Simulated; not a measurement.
# Tl3Y, r2SCAN: a self-consistent calculation at fixed positions

Program: an electronic-structure code (development build), plane waves with its own PAW datasets. The cell matches entry 1527196 of the Crystallography Open Database, at 0.974 times its volume per atom.

## Input

Lengths are in Å, energies in eV and positions fractional. Keys for the starting density, mixing and convergence are left out.

```yaml
crystal:
  lattice:
    - [4.639327, 0.0, 0.0]
    - [0.0, 4.639327, 0.0]
    - [0.0, 0.0, 4.639327]
  atoms:
    - { symbol: Tl, position: [0.0, 0.5, 0.5] }
    - { symbol: Tl, position: [0.5, 0.0, 0.5] }
    - { symbol: Tl, position: [0.5, 0.5, 0.0] }
    - { symbol: "Y", position: [0.0, 0.0, 0.0] }
kpoints:
  mp_grid: { grid: [4, 4, 4], shift: [0.0, 0.0, 0.0] }
magnetization:
  spin_polarized: false
scf:
  occupations: { method: cold, width: 0.0451 }
  lower_state_search: "off"
hamiltonian:
  pseudopotentials: { kind: paw }
  xc: r2scan
basis:
  ecutwfc: 500
```

## Result

- Free energy: -38236.7518 eV per cell, -9559.1879 eV per atom (its zero depends on the PAW datasets)
- Energy extrapolated to zero smearing: -38236.7507 eV per cell
- Valence electrons: 50
- k-points at the start of the run: 10
- Spin: not polarised

Electrons near each atom are the smooth valence density's integral over a sphere (radii in Å: Tl 1.40, Y 1.40). The spheres may overlap, only waves up to 11 Å⁻¹ are summed, and the values aren't ionic charges.

| Atom | Electrons |
|---|---|
| Tl 1 | 11.40 |
| Tl 2 | 11.40 |
| Tl 3 | 11.40 |
| Y 4 | 8.82 |

Long-wave Fourier components of the smooth valence density, as its integral over the cell times exp(-iG·r), in electrons:

| h k l | d, Å | Re | Im |
|---|---|---|---|
| 0 0 1 | 4.639 | -2.09 | 0.00 |
| 0 1 0 | 4.639 | -2.09 | 0.00 |
| 1 0 0 | 4.639 | -2.09 | 0.00 |
| 0 1 1 | 3.280 | -1.95 | 0.00 |
| 0 1 -1 | 3.280 | -1.95 | 0.00 |
| 1 0 1 | 3.280 | -1.95 | 0.00 |
| 1 0 -1 | 3.280 | -1.95 | 0.00 |
| 1 1 0 | 3.280 | -1.95 | 0.00 |
| 1 -1 0 | 3.280 | -1.95 | 0.00 |
| 1 1 1 | 2.679 | 22.6 | 0.00 |
| 1 1 -1 | 2.679 | 22.6 | 0.00 |
| 1 -1 1 | 2.679 | 22.6 | 0.00 |
| 1 -1 -1 | 2.679 | 22.6 | 0.00 |
| 0 0 2 | 2.320 | 18.4 | 0.00 |

This state isn't known to be the ground state.
